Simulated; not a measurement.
# Nb4Cr4N4, a composed functional: a self-consistent calculation at fixed positions

Program: an electronic-structure code (development build), plane waves with its own PAW datasets. The cell matches entry 2101587 of the Crystallography Open Database, at 0.972 times its volume per atom.

## Input

Lengths are in Å, energies in eV and positions fractional. Keys for the starting density, mixing and convergence are left out.

```yaml
crystal:
  lattice:
    - [4.24221411, 0.0, 0.0]
    - [0.0, 4.24221411, 0.0]
    - [0.0, 0.0, 7.28991265]
  atoms:
    - { symbol: Nb, position: [0.0, 0.5, 0.675] }
    - { symbol: Nb, position: [0.5, 0.0, 0.675] }
    - { symbol: Nb, position: [0.0, 0.0, 0.325] }
    - { symbol: Nb, position: [0.5, 0.5, 0.325] }
    - { symbol: Cr, position: [0.0, 0.0, 0.915] }
    - { symbol: Cr, position: [0.5, 0.5, 0.915] }
    - { symbol: Cr, position: [0.0, 0.5, 0.095] }
    - { symbol: Cr, position: [0.5, 0.0, 0.095] }
    - { symbol: "N", position: [0.0, 0.0, 0.625] }
    - { symbol: "N", position: [0.5, 0.5, 0.625] }
    - { symbol: "N", position: [0.0, 0.5, 0.375] }
    - { symbol: "N", position: [0.5, 0.0, 0.375] }
kpoints:
  mp_grid: { grid: [4, 4, 3], shift: [0.0, 0.0, 0.0] }
magnetization:
  spin_polarized: false
scf:
  occupations: { method: gaussian, width: 0.0111 }
  lower_state_search: "off"
hamiltonian:
  pseudopotentials: { kind: paw }
  xc:
    exchange: { pbe: { weight: 1.0, kappa: 1.003, mu: 0.1311 } }
    correlation: pbe
basis:
  ecutwfc: 420
```

## Result

- Free energy: -32893.8403 eV per cell, -2741.1534 eV per atom (its zero depends on the PAW datasets)
- Energy extrapolated to zero smearing: -32893.8398 eV per cell
- Valence electrons: 128
- k-points at the start of the run: 12
- Spin: not polarised

Electrons near each atom are the smooth valence density's integral over a sphere (radii in Å: Nb 1.40, Cr 1.40, N 1.02). The spheres may overlap, only waves up to 11 Å⁻¹ are summed, and the values aren't ionic charges.

| Atom | Electrons |
|---|---|
| Nb 1 | 11.85 |
| Nb 2 | 11.85 |
| Nb 3 | 11.90 |
| Nb 4 | 11.90 |
| Cr 5 | 13.86 |
| Cr 6 | 13.86 |
| Cr 7 | 13.96 |
| Cr 8 | 13.96 |
| N 9 | 5.10 |
| N 10 | 5.10 |
| N 11 | 5.13 |
| N 12 | 5.13 |

Long-wave Fourier components of the smooth valence density, as the integral over the cell of the density times exp(-iG·r), in electrons:

| h k l | d, Å | Re | Im |
|---|---|---|---|
| 0 0 1 | 7.290 | 9.89 | -1.38 |
| 0 0 2 | 3.645 | -1.25 | -1.14 |
| 1 1 1 | 2.774 | 0.58 | 5.81 |
| 1 1 -1 | 2.774 | 0.58 | -5.81 |
| 1 -1 1 | 2.774 | 0.58 | 5.81 |
| 1 -1 -1 | 2.774 | 0.58 | -5.81 |
| 0 0 3 | 2.430 | 24.0 | 0.39 |
| 1 1 2 | 2.316 | 1.73 | 32.5 |
| 1 1 -2 | 2.316 | 1.73 | -32.5 |
| 1 -1 2 | 2.316 | 1.73 | 32.5 |
| 1 -1 -2 | 2.316 | 1.73 | -32.5 |
| 0 2 0 | 2.121 | 53.3 | 0.00 |
| 2 0 0 | 2.121 | 53.3 | 0.00 |
| 0 2 1 | 2.037 | 9.42 | -0.74 |

This state isn't known to be the ground state. Spin polarisation was switched off, and a magnetic state may lie much lower.
